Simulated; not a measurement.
# SbMgCu, r2SCAN +U: a self-consistent calculation at fixed positions

Program: an electronic-structure code (development build), plane waves with its own PAW datasets. The cell matches entry 1536177 of the Crystallography Open Database, at 1.009 times its volume per atom.

## Input

Lengths are in Å, energies in eV and positions fractional. Keys for the starting density, mixing and convergence are left out.

```yaml
crystal:
  lattice:
    - [0.0, 3.093337, 3.093337]
    - [3.093337, 0.0, 3.093337]
    - [3.093337, 3.093337, 0.0]
  atoms:
    - { symbol: Sb, position: [0.0, 0.0, 0.0] }
    - { symbol: Mg, position: [0.5, 0.5, 0.5] }
    - { symbol: Cu, position: [0.25, 0.25, 0.25] }
kpoints:
  mp_grid: { grid: [5, 5, 5], shift: [0.0, 0.0, 0.0] }
magnetization:
  spin_polarized: false
scf:
  occupations: { method: fermi_dirac }
  lower_state_search: "off"
hamiltonian:
  pseudopotentials: { kind: paw }
  xc: r2scan
  hubbard:
    projectors: all-electron-ortho-atomic
    sites: [{ species: Cu, l: d, u_eff: 2.19 }]
basis:
  ecutwfc: 500
```

## Result

- Free energy: -15057.5422 eV per cell, -5019.1807 eV per atom (its zero depends on the PAW datasets)
- Energy extrapolated to zero smearing: -15057.5360 eV per cell
- Valence electrons: 44
- k-points at the start of the run: 10
- Spin: not polarised

Electrons near each atom are the smooth valence density's integral over a sphere (radii in Å: Sb 1.40, Mg 1.40, Cu 1.40). The spheres may overlap, only waves up to 11 Å⁻¹ are summed, and the values aren't ionic charges.

| Atom | Electrons |
|---|---|
| Sb 1 | 13.20 |
| Mg 2 | 8.87 |
| Cu 3 | 18.76 |

Eigenvalues of the Hubbard occupation matrices (for one spin):

- Cu 3 3d: 0.98 0.98 0.98 0.99 0.99

Long-wave Fourier components of the smooth valence density, as its integral over the cell times exp(-iG·r), in electrons:

| h k l | d, Å | Re | Im |
|---|---|---|---|
| 0 0 1 | 3.572 | 2.59 | -15.7 |
| 0 1 0 | 3.572 | 2.59 | -15.7 |
| 1 0 0 | 3.572 | 2.59 | -15.7 |
| 1 1 1 | 3.572 | 2.59 | 15.7 |
| 0 1 1 | 3.093 | 1.46 | 0.00 |
| 1 0 1 | 3.093 | 1.46 | 0.00 |
| 1 1 0 | 3.093 | 1.46 | 0.00 |
| 0 1 -1 | 2.187 | 24.6 | 0.00 |
| 1 0 -1 | 2.187 | 24.6 | 0.00 |
| 1 1 2 | 2.187 | 24.6 | 0.00 |
| 1 -1 0 | 2.187 | 24.6 | 0.00 |
| 1 2 1 | 2.187 | 24.6 | 0.00 |
| 2 1 1 | 2.187 | 24.6 | 0.00 |
| 0 1 2 | 1.865 | -0.18 | 10.7 |

This state isn't known to be the ground state.
